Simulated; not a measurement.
# Ba8O8, PBE +U: a self-consistent calculation at fixed positions

Program: an electronic-structure code (development build), plane waves with its own PAW datasets. The cell is a crystal's, with a point defect. It was generated, and needn't be a real material.

## Input

Lengths are in Å, energies in eV and positions fractional. Keys for the starting density, mixing and convergence are left out.

```yaml
crystal:
  lattice:
    - [0.0, 5.53471864, 5.53471864]
    - [5.53471864, 0.0, 5.53471864]
    - [5.53471864, 5.53471864, 0.0]
  atoms:
    - { symbol: Ba, position: [0.0, 0.0, 0.0] }
    - { symbol: Ba, position: [0.012357135, 0.012357135, 0.487642865] }
    - { symbol: Ba, position: [0.012357135, 0.487642865, 0.012357135] }
    - { symbol: Ba, position: [0.012357135, 0.487642865, 0.487642865] }
    - { symbol: Ba, position: [0.487642865, 0.012357135, 0.012357135] }
    - { symbol: Ba, position: [0.487642865, 0.012357135, 0.487642865] }
    - { symbol: Ba, position: [0.487642865, 0.487642865, 0.012357135] }
    - { symbol: Ba, position: [0.5, 0.5, 0.5] }
    - { symbol: O, position: [0.25, 0.25, 0.25] }
    - { symbol: O, position: [0.25, 0.25, 0.75] }
    - { symbol: O, position: [0.25, 0.75, 0.25] }
    - { symbol: O, position: [0.25, 0.75, 0.75] }
    - { symbol: O, position: [0.75, 0.25, 0.25] }
    - { symbol: O, position: [0.75, 0.25, 0.75] }
    - { symbol: O, position: [0.75, 0.75, 0.25] }
    - { symbol: O, position: [0.75, 0.75, 0.75], spin: 1.0 }
kpoints:
  mp_grid: { grid: [3, 3, 3], shift: [0.0, 0.0, 0.0] }
magnetization:
  spin_polarized: true
scf:
  occupations: { method: fermi_dirac }
hamiltonian:
  pseudopotentials: { kind: paw }
  xc: pbe
  hubbard:
    projectors: all-electron-ortho-atomic
    sites: [{ species: O, l: p, u_eff: 5.7 }]
basis:
  ecutwfc: 420
total_charge: 1
```

## Result

- Free energy: -52153.3374 eV per cell, -3259.5836 eV per atom (its zero depends on the PAW datasets)
- Energy extrapolated to zero smearing: -52153.3374 eV per cell
- Valence electrons: 127
- k-points at the start of the run: 14 (the crystal's symmetry wasn't imposed)
- Spin: collinear
- Total spin moment of the cell: about 1.0 μB

Electrons near each atom are the smooth valence density's integral over a sphere (radii in Å: Ba 1.40, O 0.95). The spheres may overlap, only waves up to 11 Å⁻¹ are summed, and the values aren't ionic charges. The spin moments are the program's own, from other spheres that don't overlap.

| Atom | Electrons | Spin moment, μB |
|---|---|---|
| Ba 1 | 7.38 | 0.00 |
| Ba 2 | 7.38 | 0.00 |
| Ba 3 | 7.38 | 0.00 |
| Ba 4 | 7.38 | 0.00 |
| Ba 5 | 7.38 | 0.00 |
| Ba 6 | 7.38 | 0.00 |
| Ba 7 | 7.38 | 0.00 |
| Ba 8 | 7.38 | 0.00 |
| O 9 | 5.73 | 0.01 |
| O 10 | 5.65 | 0.00 |
| O 11 | 5.65 | 0.00 |
| O 12 | 5.65 | 0.00 |
| O 13 | 5.65 | 0.00 |
| O 14 | 5.65 | 0.00 |
| O 15 | 5.65 | 0.00 |
| O 16 | 5.42 | 0.92 |

Long-wave Fourier components of the smooth valence density, as its integral over the cell times exp(-iG·r), in electrons:

| h k l | d, Å | Re | Im |
|---|---|---|---|
| 0 0 1 | 6.391 | 0.00 | -3.67 |
| 0 1 0 | 6.391 | 0.00 | -3.73 |
| 1 0 0 | 6.391 | 0.00 | -3.73 |
| 1 1 1 | 6.391 | 0.00 | 3.73 |
| 0 1 1 | 5.535 | 0.30 | 0.00 |
| 1 0 1 | 5.535 | 0.30 | 0.00 |
| 1 1 0 | 5.535 | 0.30 | 0.00 |
| 1 2 1 | 3.914 | -0.14 | 0.00 |
| 1 -1 0 | 3.914 | -0.14 | 0.00 |
| 2 1 1 | 3.914 | -0.14 | 0.00 |
| 1 1 -1 | 3.338 | 0.00 | 0.48 |
| 1 2 0 | 3.338 | 0.00 | -0.35 |
| 1 2 2 | 3.338 | 0.00 | 0.35 |
| 2 1 0 | 3.338 | 0.00 | -0.35 |

This state isn't known to be the ground state.
